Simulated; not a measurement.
# F6PdZn, PBEsol +U with spin-orbit coupling: a self-consistent calculation at fixed positions

Program: an electronic-structure code (development build), plane waves with its own PAW datasets. The cell is strained, with displaced atoms. It was generated, and needn't be a real material.

## Input

Lengths are in Å, energies in eV and positions fractional. Keys for the starting density, mixing and convergence are left out.

```yaml
crystal:
  lattice:
    - [2.555691, 4.455998, 0.030815]
    - [-2.539033, 4.446381, 0.017945]
    - [0.006312, -2.941507, 4.636881]
  atoms:
    - { symbol: F, position: [0.266307, 0.590564, 0.756689] }
    - { symbol: F, position: [0.940082, 0.230137, 0.828939] }
    - { symbol: F, position: [0.659998, 0.849782, 0.739087] }
    - { symbol: F, position: [0.665934, 0.465595, 0.226205] }
    - { symbol: F, position: [0.090372, 0.756551, 0.202823] }
    - { symbol: F, position: [0.390566, 0.119593, 0.26081] }
    - { symbol: Pd, position: [0.028529, 0.997471, 0.01404], spin: 1, spin_axis: [0.49751, 0.86744, 0.006] }
    - { symbol: Zn, position: [0.556145, 0.427516, 0.480432] }
kpoints:
  mp_grid: { grid: [4, 4, 4], shift: [0.5, 0.5, 0.0] }
magnetization:
  noncollinear: true
  spin_orbit: true
scf:
  occupations: { method: fermi_dirac }
hamiltonian:
  pseudopotentials: { kind: paw_fr }
  xc: pbesol
  hubbard:
    projectors: all-electron-ortho-atomic
    sites: [{ species: Pd, l: d, u_eff: 3.05 }]
total_charge: -1
basis:
  ecutwfc: 420
```

## Result

- Free energy: -14980.9422 eV per cell, -1872.6178 eV per atom (its zero depends on the PAW datasets)
- Energy extrapolated to zero smearing: -14980.9418 eV per cell
- Valence electrons: 73
- k-points at the start of the run: 64
- Spin: spinor wavefunctions
- Total spin moment of the cell: about (0.8, 0.0, -0.5) μB

Electrons near each atom are the smooth valence density's integral over a sphere (radii in Å: F 0.96, Pd 1.40, Zn 1.40). The spheres may overlap, only waves up to 11 Å⁻¹ are summed, and the values aren't ionic charges. The spin moments are the program's own, under a smooth weight round each atom that overlaps its neighbours', so an atom can show some of a neighbour's spin and they needn't add up to the total.

| Atom | Electrons | Spin moment (x, y, z), μB |
|---|---|---|
| F 1 | 6.68 | 0.15, 0.00, -0.08 |
| F 2 | 6.92 | 0.04, 0.00, -0.03 |
| F 3 | 6.68 | 0.07, 0.00, -0.04 |
| F 4 | 6.70 | 0.08, 0.00, -0.05 |
| F 5 | 6.80 | 0.03, 0.00, -0.02 |
| F 6 | 6.78 | 0.07, 0.00, -0.04 |
| Pd 7 | 18.67 | 0.51, 0.00, -0.29 |
| Zn 8 | 11.75 | 0.02, 0.00, -0.01 |

Eigenvalues of the Hubbard occupation matrices (spin and orbital together):

- Pd 7 4d: 0.38 0.43 0.45 0.98 0.98 0.98 0.98 0.99 0.99 0.99

Long-wave Fourier components of the smooth valence density, as its integral over the cell times exp(-iG·r), in electrons:

| h k l | d, Å | Re | Im |
|---|---|---|---|
| 0 0 1 | 4.653 | 9.87 | -2.92 |
| 1 0 0 | 4.234 | 3.74 | 0.28 |
| 1 1 -1 | 4.227 | 8.17 | -1.33 |
| 0 1 0 | 4.210 | 3.13 | -1.05 |
| 1 1 0 | 3.772 | 24.3 | -0.46 |
| 0 1 -1 | 3.729 | 23.0 | 2.81 |
| 1 0 -1 | 3.723 | 28.0 | -8.67 |
| 1 0 1 | 2.754 | 19.3 | -0.83 |
| 0 1 1 | 2.739 | 14.0 | 2.80 |
| 1 1 -2 | 2.732 | 13.5 | -2.73 |
| 2 1 -1 | 2.568 | -0.08 | -5.05 |
| 1 2 -1 | 2.560 | -3.71 | 2.66 |
| 1 -1 0 | 2.547 | 11.8 | -7.59 |
| 1 1 1 | 2.377 | 5.15 | -6.00 |

This state isn't known to be the ground state.
